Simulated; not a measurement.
# Y2V2O7, PBE: a self-consistent calculation at fixed positions

Program: an electronic-structure code (development build), plane waves with its own PAW datasets. The cell is a crystal's, with a point defect. It was generated, and needn't be a real material.

## Input

Lengths are in Å, energies in eV and positions fractional. Keys for the starting density, mixing and convergence are left out.

```yaml
crystal:
  lattice:
    - [-3.651544, 3.67902, 3.20419]
    - [3.679388, -3.681692, 3.238728]
    - [3.624988, 3.655136, -3.207214]
  atoms:
    - { symbol: "Y", position: [0.871946, 0.117258, 0.715001] }
    - { symbol: "Y", position: [0.121235, 0.862508, 0.242905] }
    - { symbol: V, position: [0.634417, 0.377176, 0.23852] }
    - { symbol: V, position: [0.380372, 0.633108, 0.744496] }
    - { symbol: O, position: [0.621552, 0.165014, 0.437234] }
    - { symbol: O, position: [0.188994, 0.267668, 0.564366] }
    - { symbol: O, position: [0.265354, 0.203618, 0.07769] }
    - { symbol: O, position: [0.165676, 0.623266, 0.919182] }
    - { symbol: O, position: [0.791789, 0.342853, 0.040746] }
    - { symbol: O, position: [0.75142, 0.805153, 0.940319] }
    - { symbol: O, position: [0.787443, 0.735929, 0.42321] }
kpoints:
  mp_grid: { grid: [4, 4, 4], shift: [0.5, 0.0, 0.0] }
magnetization:
  spin_polarized: false
scf:
  occupations: { method: fermi_dirac }
  lower_state_search: "off"
hamiltonian:
  pseudopotentials: { kind: paw }
  xc: pbe
basis:
  ecutwfc: 420
```

## Result

- Free energy: -17506.2158 eV per cell, -1591.4742 eV per atom (its zero depends on the PAW datasets)
- Energy extrapolated to zero smearing: -17506.1764 eV per cell
- Valence electrons: 90
- k-points at the start of the run: 32
- Spin: not polarised

Electrons near each atom are the smooth valence density's integral over a sphere (radii in Å: Y 1.40, V 1.40, O 0.95). The spheres may overlap, only waves up to 11 Å⁻¹ are summed, and the values aren't ionic charges.

| Atom | Electrons |
|---|---|
| Y 1 | 8.95 |
| Y 2 | 8.79 |
| V 3 | 13.56 |
| V 4 | 12.98 |
| O 5 | 5.64 |
| O 6 | 5.68 |
| O 7 | 5.62 |
| O 8 | 5.63 |
| O 9 | 5.67 |
| O 10 | 5.63 |
| O 11 | 5.69 |

Long-wave Fourier components of the smooth valence density, as its integral over the cell times exp(-iG·r), in electrons:

| h k l | d, Å | Re | Im |
|---|---|---|---|
| 1 -1 0 | 5.194 | 3.64 | -1.04 |
| 0 0 1 | 5.157 | 4.11 | -1.87 |
| 0 1 0 | 4.853 | -5.54 | -4.35 |
| 0 1 -1 | 4.842 | 2.41 | 5.55 |
| 1 0 0 | 4.838 | -0.60 | 5.49 |
| 1 0 -1 | 4.811 | -6.24 | -4.87 |
| 1 -1 1 | 3.667 | -39.7 | -2.13 |
| 1 -1 -1 | 3.652 | 31.4 | -3.27 |
| 1 1 -1 | 3.221 | 3.73 | -2.68 |
| 1 -2 1 | 2.933 | 17.5 | 4.88 |
| 1 -2 0 | 2.932 | 12.0 | -4.24 |
| 2 -1 0 | 2.922 | 9.87 | -1.60 |
| 1 0 1 | 2.918 | 10.9 | -0.57 |
| 0 1 1 | 2.917 | -12.8 | 2.05 |

This state isn't known to be the ground state.
